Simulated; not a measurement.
# Ba2B2O6Mg, PBE: a self-consistent calculation at fixed positions

Program: an electronic-structure code (development build), plane waves with its own PAW datasets. The cell is strained, with displaced atoms. It was generated, and needn't be a real material.

## Input

Lengths are in Å, energies in eV and positions fractional. Keys for the starting density, mixing and convergence are left out.

```yaml
crystal:
  lattice:
    - [2.702587, 4.579869, 0.027539]
    - [-2.584538, 4.511713, -0.039449]
    - [0.02969, -3.037614, 5.351841]
  atoms:
    - { symbol: Ba, position: [0.229347, 0.220993, 0.675678] }
    - { symbol: Ba, position: [0.778739, 0.768409, 0.322674] }
    - { symbol: B, position: [0.407608, 0.412979, 0.23457] }
    - { symbol: B, position: [0.578331, 0.597796, 0.763481] }
    - { symbol: O, position: [0.258558, 0.708376, 0.222907] }
    - { symbol: O, position: [0.262604, 0.267149, 0.236588] }
    - { symbol: O, position: [0.701328, 0.272538, 0.231048] }
    - { symbol: O, position: [0.729887, 0.300637, 0.771561] }
    - { symbol: O, position: [0.301046, 0.739219, 0.764528] }
    - { symbol: O, position: [0.742318, 0.738104, 0.769079] }
    - { symbol: Mg, position: [0.003671, 0.005886, 0.013234] }
kpoints:
  mp_grid: { grid: [4, 4, 4], shift: [0.5, 0.0, 0.5] }
magnetization:
  spin_polarized: false
scf:
  occupations: { method: fermi_dirac }
  lower_state_search: "off"
hamiltonian:
  pseudopotentials: { kind: paw }
  xc: pbe
basis:
  ecutwfc: 420
```

## Result

- Free energy: -17554.0637 eV per cell, -1595.8240 eV per atom (its zero depends on the PAW datasets)
- Energy extrapolated to zero smearing: -17554.0637 eV per cell
- Valence electrons: 72
- k-points at the start of the run: 32
- Spin: not polarised

Electrons near each atom are the smooth valence density's integral over a sphere (radii in Å: Ba 1.40, B 1.15, O 0.95, Mg 1.40). The spheres may overlap, only waves up to 11 Å⁻¹ are summed, and the values aren't ionic charges.

| Atom | Electrons |
|---|---|
| Ba 1 | 7.46 |
| Ba 2 | 7.46 |
| B 3 | 5.79 |
| B 4 | 5.99 |
| O 5 | 5.93 |
| O 6 | 5.95 |
| O 7 | 5.92 |
| O 8 | 5.91 |
| O 9 | 5.99 |
| O 10 | 5.91 |
| Mg 11 | 9.57 |

Long-wave Fourier components of the smooth valence density, as the integral over the cell of the density times exp(-iG·r), in electrons:

| h k l | d, Å | Re | Im |
|---|---|---|---|
| 0 0 1 | 5.346 | 6.92 | -0.68 |
| 1 0 0 | 4.465 | 1.80 | -0.33 |
| 1 1 -1 | 4.376 | 2.47 | 0.30 |
| 0 1 0 | 4.322 | 1.61 | 0.00 |
| 0 1 -1 | 3.976 | 9.61 | 0.01 |
| 1 0 -1 | 3.968 | 9.61 | 1.29 |
| 1 1 0 | 3.949 | 9.53 | -0.57 |
| 1 0 1 | 3.060 | 1.52 | -1.10 |
| 1 1 -2 | 3.011 | 1.67 | 1.69 |
| 0 1 1 | 2.965 | 1.18 | -0.17 |
| 0 0 2 | 2.673 | -23.2 | -1.41 |
| 2 1 -1 | 2.658 | 6.58 | 0.96 |
| 0 1 -2 | 2.645 | 17.1 | 0.74 |
| 1 -1 0 | 2.642 | 6.67 | -0.77 |

This state isn't known to be the ground state.
